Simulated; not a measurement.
# O6W2, r2SCAN: a self-consistent calculation at fixed positions

Program: an electronic-structure code (development build), plane waves with its own PAW datasets. The cell is strained, with displaced atoms. It was generated, and needn't be a real material.

## Input

Lengths are in Å, energies in eV and positions fractional. Keys for the starting density, mixing and convergence are left out.

```yaml
crystal:
  lattice:
    - [5.57887735, -0.00150041, -0.00442194]
    - [-0.00150041, 5.58661555, -0.00013119]
    - [-0.00297952, -8.84e-05, 3.77097645]
  atoms:
    - { symbol: O, position: [0.24475636, 0.26192847, 0.47889579] }
    - { symbol: O, position: [0.75089132, 0.74563944, 0.51470223] }
    - { symbol: W, position: [0.25611895, 0.25188421, 0.94974371] }
    - { symbol: W, position: [0.75030056, 0.762053, 0.0821965] }
    - { symbol: O, position: [0.0108733, 0.0205643, 0.01031043] }
    - { symbol: O, position: [0.51607582, 0.99299087, 0.00704887] }
    - { symbol: O, position: [0.53449698, 0.49273752, 0.03970087] }
    - { symbol: O, position: [0.01381103, 0.48412972, 0.00917297] }
kpoints:
  mp_grid: { grid: [3, 3, 5], shift: [0.0, 0.5, 0.0] }
magnetization:
  spin_polarized: true
  magnetic_field: 2.16
scf:
  occupations: { method: fermi_dirac }
hamiltonian:
  pseudopotentials: { kind: paw }
  xc: r2scan
basis:
  ecutwfc: 500
```

## Result

- Free energy: -24207.2662 eV per cell, -3025.9083 eV per atom (its zero depends on the PAW datasets)
- Energy extrapolated to zero smearing: -24207.2660 eV per cell
- Valence electrons: 64
- k-points at the start of the run: 23
- Spin: collinear, with every site's spin moment under 0.01 μB

Electrons near each atom are the smooth valence density's integral over a sphere (radii in Å: O 0.95, W 1.40). The spheres may overlap, only waves up to 11 Å⁻¹ are summed, and the values aren't ionic charges.

| Atom | Electrons |
|---|---|
| O 1 | 5.87 |
| O 2 | 6.00 |
| W 3 | 13.23 |
| W 4 | 13.60 |
| O 5 | 5.75 |
| O 6 | 5.77 |
| O 7 | 5.72 |
| O 8 | 5.71 |

Long-wave Fourier components of the smooth valence density, as the integral over the cell of the density times exp(-iG·r), in electrons:

| h k l | d, Å | Re | Im |
|---|---|---|---|
| 0 1 0 | 5.587 | 0.06 | -1.35 |
| 1 0 0 | 5.579 | -0.04 | 0.88 |
| 1 -1 0 | 3.949 | 28.0 | 1.57 |
| 1 1 0 | 3.946 | -28.1 | -0.48 |
| 0 0 1 | 3.771 | 25.7 | -3.90 |
| 1 0 -1 | 3.127 | -5.40 | -0.55 |
| 0 1 -1 | 3.126 | -3.87 | -2.26 |
| 0 1 1 | 3.126 | 5.84 | -1.01 |
| 1 0 1 | 3.122 | 4.99 | 0.79 |
| 0 2 0 | 2.793 | -4.57 | 2.09 |
| 2 0 0 | 2.789 | -5.02 | -3.83 |
| 1 -1 -1 | 2.729 | 2.82 | 2.81 |
| 1 1 -1 | 2.728 | -3.32 | -1.23 |
| 1 -1 1 | 2.726 | 3.15 | -1.58 |

This state isn't known to be the ground state.
